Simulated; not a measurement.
# S4Cs2B3, PBE: a self-consistent calculation at fixed positions

Program: an electronic-structure code (development build), plane waves with its own PAW datasets. The cell is a known structure type with other elements put in, at an estimated volume. It was generated, and needn't be a real material.

## Input

Lengths are in Å, energies in eV and positions fractional. Keys for the starting density, mixing and convergence are left out.

```yaml
crystal:
  lattice:
    - [3.006085, 0.0, 5.087067]
    - [3.007283, -6.719061, 0.0]
    - [3.008481, 0.0, -5.087067]
  atoms:
    - { symbol: S, position: [0.557, 0.214, 0.22] }
    - { symbol: S, position: [0.229, 0.214, 0.566] }
    - { symbol: S, position: [0.443, 0.786, 0.78] }
    - { symbol: S, position: [0.771, 0.786, 0.434] }
    - { symbol: Cs, position: [0.163, 0.674, 0.163] }
    - { symbol: Cs, position: [0.837, 0.326, 0.837] }
    - { symbol: B, position: [0.5, 0.0, 0.5] }
    - { symbol: B, position: [0.0, 0.0, 0.5] }
    - { symbol: B, position: [0.5, 0.0, 0.0] }
kpoints:
  mp_grid: { grid: [4, 3, 4], shift: [0.0, 0.5, 0.0] }
magnetization:
  spin_polarized: false
scf:
  occupations: { method: methfessel_paxton, width: 0.0165 }
  lower_state_search: "off"
hamiltonian:
  pseudopotentials: { kind: paw }
  xc: pbe
basis:
  ecutwfc: 420
```

## Result

- Free energy: -15413.3068 eV per cell, -1712.5896 eV per atom (its zero depends on the PAW datasets)
- Energy extrapolated to zero smearing: -15413.3066 eV per cell
- Valence electrons: 51
- k-points at the start of the run: 26
- Spin: not polarised

Electrons near each atom are the smooth valence density's integral over a sphere (radii in Å: S 1.32, Cs 1.40, B 1.15). The spheres may overlap, only waves up to 11 Å⁻¹ are summed, and the values aren't ionic charges.

| Atom | Electrons |
|---|---|
| S 1 | 5.27 |
| S 2 | 5.27 |
| S 3 | 5.27 |
| S 4 | 5.27 |
| Cs 5 | 6.71 |
| Cs 6 | 6.71 |
| B 7 | 2.34 |
| B 8 | 2.32 |
| B 9 | 2.37 |

Long-wave Fourier components of the smooth valence density, as its integral over the cell times exp(-iG·r), in electrons:

| h k l | d, Å | Re | Im |
|---|---|---|---|
| 0 1 0 | 6.719 | 5.69 | 0.00 |
| 1 0 -1 | 5.087 | 0.12 | 0.00 |
| 0 0 1 | 4.832 | -2.63 | 0.00 |
| 0 1 1 | 4.832 | -2.63 | 0.00 |
| 1 0 0 | 4.831 | -3.31 | 0.00 |
| 1 1 0 | 4.831 | -3.31 | 0.00 |
| 1 1 -1 | 4.056 | -7.91 | 0.00 |
| 1 -1 -1 | 4.056 | -7.91 | 0.00 |
| 0 1 -1 | 3.388 | -6.38 | 0.00 |
| 0 2 1 | 3.388 | -6.38 | 0.00 |
| 1 2 0 | 3.387 | -6.07 | 0.00 |
| 1 -1 0 | 3.387 | -6.07 | 0.00 |
| 0 2 0 | 3.360 | -10.9 | 0.00 |
| 1 1 1 | 3.007 | 15.2 | 0.00 |

This state isn't known to be the ground state.
